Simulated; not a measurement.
# LaZn5, PBEsol: a self-consistent calculation at fixed positions

Program: an electronic-structure code (development build), plane waves with its own PAW datasets. The cell is a known structure type with other elements put in, at an estimated volume, with no exact symmetry. It was generated, and needn't be a real material.

## Input

Lengths are in Å, energies in eV and positions fractional. Keys for the starting density, mixing and convergence are left out.

```yaml
crystal:
  lattice:
    - [2.71228874, 4.85886682, -0.12798905]
    - [-2.55630374, 4.76880909, -0.26158969]
    - [0.10377052, -0.174704, 4.0562643]
  atoms:
    - { symbol: La, position: [0.990309, 0.012297, 0.962125] }
    - { symbol: Zn, position: [0.377731, 0.318422, 0.000732] }
    - { symbol: Zn, position: [0.657056, 0.679078, 0.001288] }
    - { symbol: Zn, position: [0.490868, 0.555164, 0.481126] }
    - { symbol: Zn, position: [0.447807, 0.034002, 0.472111] }
    - { symbol: Zn, position: [0.018552, 0.504291, 0.478712] }
kpoints:
  mp_grid: { grid: [4, 4, 5], shift: [0.0, 0.0, 0.0] }
magnetization:
  spin_polarized: false
scf:
  occupations: { method: tetrahedron }
  lower_state_search: "off"
hamiltonian:
  pseudopotentials: { kind: paw }
  xc: pbesol
basis:
  ecutwfc: 420
```

## Result

- Free energy: -22566.9411 eV per cell, -3761.1569 eV per atom (its zero depends on the PAW datasets)
- Valence electrons: 71
- k-points at the start of the run: 42
- Spin: not polarised

Electrons near each atom are the smooth valence density's integral over a sphere (radii in Å: La 1.40, Zn 1.40). The spheres may overlap, only waves up to 11 Å⁻¹ are summed, and the values aren't ionic charges.

| Atom | Electrons |
|---|---|
| La 1 | 8.26 |
| Zn 2 | 11.54 |
| Zn 3 | 11.53 |
| Zn 4 | 11.51 |
| Zn 5 | 11.61 |
| Zn 6 | 11.43 |

Long-wave Fourier components of the smooth valence density, as its integral over the cell times exp(-iG·r), in electrons:

| h k l | d, Å | Re | Im |
|---|---|---|---|
| 1 1 0 | 4.799 | -12.1 | -1.88 |
| 1 0 0 | 4.686 | -15.7 | -3.22 |
| 0 1 0 | 4.544 | -11.5 | 0.97 |
| 0 0 1 | 4.042 | -3.57 | -2.85 |
| 1 1 -1 | 3.229 | 6.10 | 0.13 |
| 0 1 -1 | 3.158 | 5.03 | -3.45 |
| 1 0 1 | 3.069 | 0.46 | 7.98 |
| 1 0 -1 | 3.052 | 1.82 | 3.33 |
| 1 1 1 | 2.970 | 4.81 | 5.37 |
| 0 1 1 | 2.899 | 4.66 | -0.11 |
| 2 1 0 | 2.779 | 10.3 | 4.26 |
| 1 2 0 | 2.690 | 12.5 | 2.39 |
| 1 -1 0 | 2.631 | 10.7 | -1.63 |
| 2 2 0 | 2.399 | 13.5 | -2.63 |

This state isn't known to be the ground state.
